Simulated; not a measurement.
# Ir4Sr2, r2SCAN: a self-consistent calculation at fixed positions

Program: an electronic-structure code (development build), plane waves with its own PAW datasets. The cell matches entry 1523825 of the Crystallography Open Database, at 0.916 times its volume per atom.

## Input

Lengths are in Å, energies in eV and positions fractional. Keys for the starting density, mixing and convergence are left out.

```yaml
crystal:
  lattice:
    - [0.0, 3.811451, 3.811451]
    - [3.811451, 0.0, 3.811451]
    - [3.811451, 3.811451, 0.0]
  atoms:
    - { symbol: Ir, position: [0.625, 0.625, 0.625] }
    - { symbol: Ir, position: [0.125, 0.625, 0.625] }
    - { symbol: Ir, position: [0.625, 0.625, 0.125] }
    - { symbol: Ir, position: [0.625, 0.125, 0.625] }
    - { symbol: Sr, position: [0.0, 0.0, 0.0] }
    - { symbol: Sr, position: [0.25, 0.25, 0.25] }
kpoints:
  mp_grid: { grid: [4, 4, 4], shift: [0.0, 0.0, 0.0] }
magnetization:
  spin_polarized: false
scf:
  occupations: { method: gaussian, width: 0.1166 }
  lower_state_search: "off"
hamiltonian:
  pseudopotentials: { kind: paw }
  xc: r2scan
basis:
  ecutwfc: 500
```

## Result

- Free energy: -54906.9882 eV per cell, -9151.1647 eV per atom (its zero depends on the PAW datasets)
- Energy extrapolated to zero smearing: -54906.9716 eV per cell
- Valence electrons: 88
- k-points at the start of the run: 8
- Spin: not polarised

Electrons near each atom are the smooth valence density's integral over a sphere (radii in Å: Ir 1.40, Sr 1.40). The spheres may overlap, only waves up to 11 Å⁻¹ are summed, and the values aren't ionic charges.

| Atom | Electrons |
|---|---|
| Ir 1 | 16.10 |
| Ir 2 | 16.10 |
| Ir 3 | 16.10 |
| Ir 4 | 16.10 |
| Sr 5 | 8.25 |
| Sr 6 | 8.25 |

Long-wave Fourier components of the smooth valence density, as its integral over the cell times exp(-iG·r), in electrons:

| h k l | d, Å | Re | Im |
|---|---|---|---|
| 0 0 1 | 4.401 | -11.9 | 11.9 |
| 0 1 0 | 4.401 | -11.9 | 11.9 |
| 1 0 0 | 4.401 | -11.9 | 11.9 |
| 1 1 1 | 4.401 | -11.9 | -11.9 |
| 0 1 -1 | 2.695 | 7.83 | 0.00 |
| 1 0 -1 | 2.695 | 7.83 | 0.00 |
| 1 1 2 | 2.695 | 7.83 | 0.00 |
| 1 2 1 | 2.695 | 7.83 | 0.00 |
| 1 -1 0 | 2.695 | 7.83 | 0.00 |
| 2 1 1 | 2.695 | 7.83 | 0.00 |
| 0 1 2 | 2.298 | 13.3 | 13.3 |
| 0 2 1 | 2.298 | 13.3 | 13.3 |
| 1 0 2 | 2.298 | 13.3 | 13.3 |
| 1 1 -1 | 2.298 | 13.3 | -13.3 |

This state isn't known to be the ground state.
